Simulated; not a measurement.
# Cr4Si2O8, r2SCAN: a self-consistent calculation at fixed positions

Program: an electronic-structure code (development build), plane waves with its own PAW datasets. The cell matches entry 9006640 of the Crystallography Open Database, at 1.029 times its volume per atom.

## Input

Lengths are in Å, energies in eV and positions fractional. Keys for the starting density, mixing and convergence are left out.

```yaml
crystal:
  lattice:
    - [0.0, 5.63619766, 4.83840393]
    - [2.87764057, 0.0, 4.83840393]
    - [2.87764057, 5.63619766, 0.0]
  atoms:
    - { symbol: Cr, position: [0.48166, 0.48166, 0.76834] }
    - { symbol: Cr, position: [0.76834, 0.76834, 0.48166] }
    - { symbol: Cr, position: [0.51834, 0.51834, 0.23166] }
    - { symbol: Cr, position: [0.23166, 0.23166, 0.51834] }
    - { symbol: Si, position: [0.125, 0.125, 0.125] }
    - { symbol: Si, position: [0.875, 0.875, 0.875] }
    - { symbol: O, position: [0.32268, 0.13702, 0.7757] }
    - { symbol: O, position: [0.13702, 0.32268, 0.2646] }
    - { symbol: O, position: [0.2646, 0.7757, 0.13702] }
    - { symbol: O, position: [0.7757, 0.2646, 0.32268] }
    - { symbol: O, position: [0.67732, 0.86298, 0.2243] }
    - { symbol: O, position: [0.86298, 0.67732, 0.7354] }
    - { symbol: O, position: [0.7354, 0.2243, 0.86298] }
    - { symbol: O, position: [0.2243, 0.7354, 0.67732] }
kpoints:
  mp_grid: { grid: [4, 4, 4], shift: [0.5, 0.5, 0.0] }
magnetization:
  spin_polarized: false
scf:
  occupations: { method: fermi_dirac }
  lower_state_search: "off"
hamiltonian:
  pseudopotentials: { kind: paw }
  xc: r2scan
basis:
  ecutwfc: 500
```

## Result

- Free energy: -19358.0668 eV per cell, -1382.7191 eV per atom (its zero depends on the PAW datasets)
- Energy extrapolated to zero smearing: -19357.7446 eV per cell
- Valence electrons: 112
- k-points at the start of the run: 15
- Spin: not polarised

Electrons near each atom are the smooth valence density's integral over a sphere (radii in Å: Cr 1.40, Si 1.40, O 0.95). The spheres may overlap, only waves up to 11 Å⁻¹ are summed, and the values aren't ionic charges.

| Atom | Electrons |
|---|---|
| Cr 1 | 13.30 |
| Cr 2 | 13.30 |
| Cr 3 | 13.30 |
| Cr 4 | 13.30 |
| Si 5 | 6.98 |
| Si 6 | 6.98 |
| O 7 | 5.85 |
| O 8 | 5.85 |
| O 9 | 5.85 |
| O 10 | 5.85 |
| O 11 | 5.85 |
| O 12 | 5.85 |
| O 13 | 5.85 |
| O 14 | 5.85 |

Long-wave Fourier components of the smooth valence density, as its integral over the cell times exp(-iG·r), in electrons:

| h k l | d, Å | Re | Im |
|---|---|---|---|
| 0 0 1 | 4.530 | -14.2 | 0.00 |
| 0 1 0 | 4.530 | -14.2 | 0.00 |
| 1 0 0 | 4.530 | -14.2 | 0.00 |
| 1 1 1 | 4.530 | 14.2 | 0.00 |
| 2 1 1 | 3.671 | 0.46 | 0.00 |
| 0 1 -1 | 3.671 | -0.46 | 0.00 |
| 2 1 2 | 2.992 | 0.42 | 0.00 |
| 1 0 2 | 2.992 | 0.42 | 0.00 |
| 1 -1 1 | 2.992 | -0.42 | 0.00 |
| 2 0 1 | 2.992 | 0.42 | 0.00 |
| 2 0 2 | 2.818 | -26.1 | 0.00 |
| 1 1 -1 | 2.730 | 27.8 | 0.00 |
| 1 2 0 | 2.730 | -27.8 | 0.00 |
| 2 1 0 | 2.730 | -27.8 | 0.00 |

This state isn't known to be the ground state.
